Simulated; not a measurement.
# SeLa, r2SCAN50: a self-consistent calculation at fixed positions

Program: an electronic-structure code (development build), plane waves with its own PAW datasets. The cell is a known structure type with other elements put in, at an estimated volume. It was generated, and needn't be a real material.

## Input

Lengths are in Å, energies in eV and positions fractional. Keys for the starting density, mixing and convergence are left out.

```yaml
crystal:
  lattice:
    - [0.0, 3.135185, 3.135185]
    - [3.135185, 0.0, 3.135185]
    - [3.135185, 3.135185, 0.0]
  atoms:
    - { symbol: Se, position: [0.5, 0.5, 0.5] }
    - { symbol: La, position: [0.0, 0.0, 0.0] }
kpoints:
  mp_grid: { grid: [3, 3, 3], shift: [0, 0, 0] }
magnetization:
  spin_polarized: false
scf:
  occupations: { method: fermi_dirac, width: 0.1259 }
hamiltonian:
  pseudopotentials: { kind: paw }
  xc: r2scan50
basis:
  ecutwfc: 500
```

## Result

The hybrid ran on the mesh above. Its free energy and density were then corrected to a 5×5×5 mesh, by adding the change that an r2SCAN run showed between the two meshes.

- Free energy: -11745.7978 eV per cell, -5872.8989 eV per atom (its zero depends on the PAW datasets)
- Valence electrons: 27
- k-points at the start of the run: 4
- Spin: not polarised

Electrons near each atom are the smooth valence density's integral over a sphere (radii in Å: Se 1.40, La 1.40). The spheres may overlap, only waves up to 11 Å⁻¹ are summed, and the values aren't ionic charges.

| Atom | Electrons |
|---|---|
| Se 1 | 15.17 |
| La 2 | 8.11 |

Long-wave Fourier components of the smooth valence density, as its integral over the cell times exp(-iG·r), in electrons:

| h k l | d, Å | Re | Im |
|---|---|---|---|
| 0 1 0 | 3.620 | -7.04 | 0.00 |
| 1 0 0 | 3.620 | -7.04 | 0.00 |
| 0 0 1 | 3.620 | -7.04 | 0.00 |
| 1 1 1 | 3.620 | -7.04 | 0.00 |
| 0 1 1 | 3.135 | 15.4 | 0.00 |
| 1 0 1 | 3.135 | 15.4 | 0.00 |
| 1 1 0 | 3.135 | 15.4 | 0.00 |
| 0 1 -1 | 2.217 | 10.5 | 0.00 |
| 1 0 -1 | 2.217 | 10.5 | 0.00 |
| 1 1 2 | 2.217 | 10.5 | 0.00 |
| 1 2 1 | 2.217 | 10.5 | 0.00 |
| 1 -1 0 | 2.217 | 10.5 | 0.00 |
| 2 1 1 | 2.217 | 10.5 | 0.00 |
| 0 2 1 | 1.891 | -6.14 | 0.00 |

This state isn't known to be the ground state.
